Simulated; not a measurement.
# F12Er4, r2SCAN: a self-consistent calculation at fixed positions

Program: an electronic-structure code (development build), plane waves with its own PAW datasets. The cell is a known structure type with other elements put in, at an estimated volume. It was generated, and needn't be a real material.

## Input

Lengths are in Å, energies in eV and positions fractional. Keys for the starting density, mixing and convergence are left out.

```yaml
crystal:
  lattice:
    - [6.347134, 0.0, 0.0]
    - [0.0, 6.92591, 0.0]
    - [0.0, 0.0, 4.523022]
  atoms:
    - { symbol: F, position: [0.0269, 0.25, 0.901] }
    - { symbol: F, position: [0.4731, 0.75, 0.401] }
    - { symbol: F, position: [0.5269, 0.25, 0.599] }
    - { symbol: F, position: [0.9731, 0.75, 0.099] }
    - { symbol: F, position: [0.1646, 0.0633, 0.3675] }
    - { symbol: F, position: [0.3354, 0.9367, 0.8675] }
    - { symbol: F, position: [0.6646, 0.4367, 0.1325] }
    - { symbol: F, position: [0.8354, 0.5633, 0.6325] }
    - { symbol: F, position: [0.8354, 0.9367, 0.6325] }
    - { symbol: F, position: [0.6646, 0.0633, 0.1325] }
    - { symbol: F, position: [0.3354, 0.5633, 0.8675] }
    - { symbol: F, position: [0.1646, 0.4367, 0.3675] }
    - { symbol: Er, position: [0.36724, 0.25, 0.05376] }
    - { symbol: Er, position: [0.13276, 0.75, 0.55376] }
    - { symbol: Er, position: [0.86724, 0.25, 0.44624] }
    - { symbol: Er, position: [0.63276, 0.75, 0.94624] }
kpoints:
  mp_grid: { grid: [3, 3, 4], shift: [0.5, 0.0, 0.0] }
magnetization:
  spin_polarized: false
scf:
  occupations: { method: fermi_dirac, width: 0.0285 }
hamiltonian:
  pseudopotentials: { kind: paw }
  xc: r2scan
basis:
  ecutwfc: 500
```

## Result

- Free energy: -58133.2688 eV per cell, -3633.3293 eV per atom (its zero depends on the PAW datasets)
- Energy extrapolated to zero smearing: -58133.0945 eV per cell
- Valence electrons: 172
- k-points at the start of the run: 19 (the crystal's symmetry wasn't imposed)
- Spin: not polarised

Electrons near each atom are the smooth valence density's integral over a sphere (radii in Å: F 0.96, Er 1.40). The spheres may overlap, only waves up to 11 Å⁻¹ are summed, and the values aren't ionic charges.

| Atom | Electrons |
|---|---|
| F 1 | 6.75 |
| F 2 | 6.75 |
| F 3 | 6.75 |
| F 4 | 6.75 |
| F 5 | 6.77 |
| F 6 | 6.77 |
| F 7 | 6.77 |
| F 8 | 6.77 |
| F 9 | 6.77 |
| F 10 | 6.77 |
| F 11 | 6.77 |
| F 12 | 6.77 |
| Er 13 | 19.75 |
| Er 14 | 19.75 |
| Er 15 | 19.75 |
| Er 16 | 19.75 |

Long-wave Fourier components of the smooth valence density, as its integral over the cell times exp(-iG·r), in electrons:

| h k l | d, Å | Re | Im |
|---|---|---|---|
| 0 1 1 | 3.787 | -21.3 | 0.00 |
| 0 1 -1 | 3.787 | 21.3 | 0.00 |
| 1 0 1 | 3.683 | -37.9 | 0.01 |
| 1 0 -1 | 3.683 | -37.9 | 0.01 |
| 0 2 0 | 3.463 | -52.8 | 0.00 |
| 1 1 1 | 3.252 | -35.0 | 0.02 |
| 1 1 -1 | 3.252 | -35.0 | 0.02 |
| 1 -1 1 | 3.252 | 35.0 | -0.02 |
| 1 -1 -1 | 3.252 | 35.0 | -0.02 |
| 2 0 0 | 3.174 | -5.94 | 0.00 |
| 2 1 0 | 2.885 | 33.8 | -0.03 |
| 2 -1 0 | 2.885 | -33.8 | 0.03 |
| 2 0 1 | 2.598 | -5.30 | -0.02 |
| 2 0 -1 | 2.598 | 5.30 | 0.02 |

This state isn't known to be the ground state.
